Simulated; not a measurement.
# Zn3Pd3Hg3, PBE: a self-consistent calculation at fixed positions

Program: an electronic-structure code (development build), plane waves with its own PAW datasets. The cell is disordered. It was generated, and needn't be a real material.

## Input

Lengths are in Å, energies in eV and positions fractional. Keys for the starting density, mixing and convergence are left out.

```yaml
crystal:
  lattice:
    - [5.086477, -0.397854, 0.362283]
    - [-0.027501, 6.341115, -1.193267]
    - [-0.47892, -0.014737, 6.397232]
  atoms:
    - { symbol: Zn, position: [0.048058, 0.279862, 0.020598] }
    - { symbol: Zn, position: [0.462493, 0.036289, 0.945832] }
    - { symbol: Zn, position: [0.847239, 0.95764, 0.21435] }
    - { symbol: Pd, position: [0.96514, 0.445127, 0.461639] }
    - { symbol: Hg, position: [0.092212, 0.67838, 0.902806] }
    - { symbol: Hg, position: [0.790629, 0.866421, 0.621731] }
    - { symbol: Hg, position: [0.391107, 0.702038, 0.292641] }
    - { symbol: Pd, position: [0.564799, 0.45907, 0.801678] }
    - { symbol: Pd, position: [0.405232, 0.16743, 0.394289] }
kpoints:
  mp_grid: { grid: [4, 3, 3], shift: [0.5, 0.5, 0.5] }
magnetization:
  spin_polarized: false
scf:
  occupations: { method: fermi_dirac }
  lower_state_search: "off"
hamiltonian:
  pseudopotentials: { kind: paw }
  xc: pbe
basis:
  ecutwfc: 420
```

## Result

- Free energy: -72313.8389 eV per cell, -8034.8710 eV per atom (its zero depends on the PAW datasets)
- Energy extrapolated to zero smearing: -72313.7596 eV per cell
- Valence electrons: 150
- k-points at the start of the run: 18
- Spin: not polarised

Electrons near each atom are the smooth valence density's integral over a sphere (radii in Å: Zn 1.40, Pd 1.40, Hg 1.40). The spheres may overlap, only waves up to 11 Å⁻¹ are summed, and the values aren't ionic charges.

| Atom | Electrons |
|---|---|
| Zn 1 | 10.91 |
| Zn 2 | 10.99 |
| Zn 3 | 11.02 |
| Pd 4 | 16.97 |
| Hg 5 | 18.58 |
| Hg 6 | 18.52 |
| Hg 7 | 18.50 |
| Pd 8 | 16.98 |
| Pd 9 | 16.97 |

Long-wave Fourier components of the smooth valence density, as its integral over the cell times exp(-iG·r), in electrons:

| h k l | d, Å | Re | Im |
|---|---|---|---|
| 0 1 0 | 6.310 | -5.01 | 12.2 |
| 0 0 1 | 6.301 | -2.90 | -1.52 |
| 1 0 0 | 5.091 | -0.85 | 0.23 |
| 0 1 -1 | 4.947 | 5.88 | 14.7 |
| 1 -1 0 | 4.163 | -7.23 | 3.76 |
| 0 1 1 | 4.092 | -4.41 | -10.7 |
| 1 0 -1 | 4.002 | 19.9 | -16.2 |
| 1 0 1 | 3.919 | -11.8 | -9.66 |
| 1 1 0 | 3.788 | -14.8 | 15.9 |
| 1 -1 1 | 3.656 | 13.2 | 7.98 |
| 1 1 -1 | 3.448 | 28.0 | -0.49 |
| 1 -1 -1 | 3.315 | -26.9 | -10.3 |
| 0 2 0 | 3.155 | 0.72 | 2.32 |
| 0 0 2 | 3.151 | 5.01 | 29.9 |

This state isn't known to be the ground state.
